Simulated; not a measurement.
# Rh9Lu3B3, a composed functional: a self-consistent calculation at fixed positions

Program: an electronic-structure code (development build), plane waves with its own PAW datasets. The cell is a slab in vacuum. It was generated, and needn't be a real material.

## Input

Lengths are in Å, energies in eV and positions fractional. Keys for the starting density, mixing and convergence are left out.

```yaml
crystal:
  lattice:
    - [4.211753, 0.0, 0.0]
    - [-0.014755, -4.002513, 0.0]
    - [0.0, 0.0, 22.535535]
  atoms:
    - { symbol: Rh, position: [0.512486, 0.060414, 0.055938] }
    - { symbol: Rh, position: [0.520393, 0.973323, 0.237501] }
    - { symbol: Rh, position: [0.548111, 0.967889, 0.4291] }
    - { symbol: Rh, position: [0.976463, 0.49419, 0.047556] }
    - { symbol: Rh, position: [0.027627, 0.46277, 0.238279] }
    - { symbol: Rh, position: [0.023519, 0.536181, 0.423699] }
    - { symbol: Rh, position: [0.500891, 0.533099, 0.136852] }
    - { symbol: Rh, position: [0.514388, 0.468549, 0.328553] }
    - { symbol: Rh, position: [0.593374, 0.475095, 0.511976] }
    - { symbol: Lu, position: [0.017108, 0.019139, 0.144517] }
    - { symbol: Lu, position: [0.037489, 0.959876, 0.334374] }
    - { symbol: Lu, position: [0.051471, 0.951123, 0.516425] }
    - { symbol: B, position: [0.522066, 0.514472, 0.038318] }
    - { symbol: B, position: [0.510606, 0.469565, 0.235907] }
    - { symbol: B, position: [0.487489, 0.491063, 0.427989] }
kpoints:
  mp_grid: { grid: [4, 5, 1], shift: [0.5, 0.0, 0.0] }
magnetization:
  spin_polarized: false
scf:
  occupations: { method: fermi_dirac, width: 0.101 }
  lower_state_search: "off"
hamiltonian:
  pseudopotentials: { kind: paw }
  xc: { exchange: rpbe, correlation: pbe }
basis:
  ecutwfc: 420
```

## Result

- Free energy: -102404.4807 eV per cell, -6826.9654 eV per atom (its zero depends on the PAW datasets)
- Energy extrapolated to zero smearing: -102404.3027 eV per cell
- Valence electrons: 237
- k-points at the start of the run: 10
- Spin: not polarised

Electrons near each atom are the smooth valence density's integral over a sphere (radii in Å: Rh 1.40, Lu 1.40, B 1.15). The spheres may overlap, only waves up to 11 Å⁻¹ are summed, and the values aren't ionic charges.

| Atom | Electrons |
|---|---|
| Rh 1 | 16.58 |
| Rh 2 | 16.61 |
| Rh 3 | 16.70 |
| Rh 4 | 16.37 |
| Rh 5 | 16.49 |
| Rh 6 | 16.67 |
| Rh 7 | 16.40 |
| Rh 8 | 16.43 |
| Rh 9 | 16.51 |
| Lu 10 | 23.01 |
| Lu 11 | 23.03 |
| Lu 12 | 22.96 |
| B 13 | 3.42 |
| B 14 | 3.50 |
| B 15 | 3.70 |

Long-wave Fourier components of the smooth valence density, as its integral over the cell times exp(-iG·r), in electrons:

| h k l | d, Å | Re | Im |
|---|---|---|---|
| 0 0 1 | 22.535 | -30.9 | -129 |
| 0 0 2 | 11.268 | 25.6 | -10.4 |
| 0 0 3 | 7.512 | -27.6 | -34.2 |
| 0 0 4 | 5.634 | 14.4 | -20.6 |
| 0 0 5 | 4.507 | -28.2 | -1.20 |
| 1 0 0 | 4.212 | 15.4 | 0.08 |
| 1 0 1 | 4.140 | -11.6 | -5.51 |
| 1 0 -1 | 4.140 | -4.96 | 7.40 |
| 0 1 0 | 4.003 | 13.0 | 5.75 |
| 1 0 2 | 3.945 | 3.31 | 6.84 |
| 1 0 -2 | 3.945 | 0.47 | 7.95 |
| 0 1 1 | 3.941 | -6.02 | -21.9 |
| 0 1 -1 | 3.941 | -8.39 | -7.36 |
| 0 1 2 | 3.772 | -9.94 | -0.11 |

This state isn't known to be the ground state.
